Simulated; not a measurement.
# Pd2I4Cs4Br8O, r2SCAN: a self-consistent calculation at fixed positions

Program: an electronic-structure code (development build), plane waves with its own PAW datasets. The cell is a crystal's, with a point defect. It was generated, and needn't be a real material.

## Input

Lengths are in Å, energies in eV and positions fractional. Keys for the starting density, mixing and convergence are left out.

```yaml
crystal:
  lattice:
    - [0.087123, 8.621525, 9.317911]
    - [4.470918, -4.393588, 4.777055]
    - [4.281627, 4.342504, -4.64791]
  atoms:
    - { symbol: Pd, position: [0.015601, 0.005545, 0.997893] }
    - { symbol: Pd, position: [0.498501, 0.514802, 0.511635] }
    - { symbol: I, position: [0.145812, 0.208366, 0.855534] }
    - { symbol: I, position: [0.672737, 0.658808, 0.32845] }
    - { symbol: I, position: [0.338982, 0.308973, 0.674358] }
    - { symbol: I, position: [0.839286, 0.818543, 0.136865] }
    - { symbol: Cs, position: [0.359065, 0.91019, 0.107696] }
    - { symbol: Cs, position: [0.907624, 0.360008, 0.630214] }
    - { symbol: Cs, position: [0.125286, 0.6076, 0.362288] }
    - { symbol: Cs, position: [0.613267, 0.151781, 0.870475] }
    - { symbol: Br, position: [0.109528, 0.121856, 0.318621] }
    - { symbol: Br, position: [0.617157, 0.646538, 0.811673] }
    - { symbol: Br, position: [0.10456, 0.717623, 0.901417] }
    - { symbol: Br, position: [0.6047, 0.209788, 0.42055] }
    - { symbol: Br, position: [0.387025, 0.420609, 0.23117] }
    - { symbol: Br, position: [0.89592, 0.946095, 0.68904] }
    - { symbol: Br, position: [0.401867, 0.831244, 0.640194] }
    - { symbol: Br, position: [0.913784, 0.313361, 0.116957] }
    - { symbol: O, position: [0.578119, 0.54437, 0.083935] }
kpoints:
  mp_grid: { grid: [2, 3, 3], shift: [0.0, 0.5, 0.5] }
magnetization:
  spin_polarized: false
scf:
  occupations: { method: fermi_dirac, width: 0.0122 }
  lower_state_search: "off"
hamiltonian:
  pseudopotentials: { kind: paw }
  xc: r2scan
basis:
  ecutwfc: 500
```

## Result

- Free energy: -89753.5007 eV per cell, -4723.8685 eV per atom (its zero depends on the PAW datasets)
- Energy extrapolated to zero smearing: -89753.5007 eV per cell
- Valence electrons: 202
- k-points at the start of the run: 10
- Spin: not polarised

Electrons near each atom are the smooth valence density's integral over a sphere (radii in Å: Pd 1.40, I 1.40, Cs 1.40, Br 1.40, O 0.95). The spheres may overlap, only waves up to 11 Å⁻¹ are summed, and the values aren't ionic charges.

| Atom | Electrons |
|---|---|
| Pd 1 | 17.20 |
| Pd 2 | 17.13 |
| I 3 | 14.99 |
| I 4 | 14.90 |
| I 5 | 14.96 |
| I 6 | 14.98 |
| Cs 7 | 6.67 |
| Cs 8 | 6.68 |
| Cs 9 | 6.67 |
| Cs 10 | 6.68 |
| Br 11 | 6.07 |
| Br 12 | 5.99 |
| Br 13 | 6.17 |
| Br 14 | 6.05 |
| Br 15 | 6.11 |
| Br 16 | 6.04 |
| Br 17 | 6.06 |
| Br 18 | 6.07 |
| O 19 | 5.41 |

Long-wave Fourier components of the smooth valence density, as its integral over the cell times exp(-iG·r), in electrons:

| h k l | d, Å | Re | Im |
|---|---|---|---|
| 1 0 0 | 12.657 | -0.99 | -0.44 |
| 0 1 0 | 7.323 | -6.82 | -3.45 |
| 0 0 1 | 7.131 | 9.65 | 0.62 |
| 1 1 0 | 6.490 | 12.9 | -9.85 |
| 0 1 -1 | 6.405 | 9.26 | -3.54 |
| 2 0 0 | 6.328 | 23.9 | -8.54 |
| 1 0 -1 | 6.302 | 15.8 | 1.01 |
| 1 -1 0 | 6.197 | 72.8 | 1.20 |
| 1 0 1 | 6.126 | 64.5 | 0.32 |
| 1 1 -1 | 5.899 | 2.64 | -2.88 |
| 1 -1 1 | 5.547 | 0.89 | -6.91 |
| 2 1 0 | 4.920 | -1.95 | 2.02 |
| 2 0 -1 | 4.813 | 4.15 | -13.0 |
| 2 1 -1 | 4.684 | 13.6 | -2.53 |

This state isn't known to be the ground state.
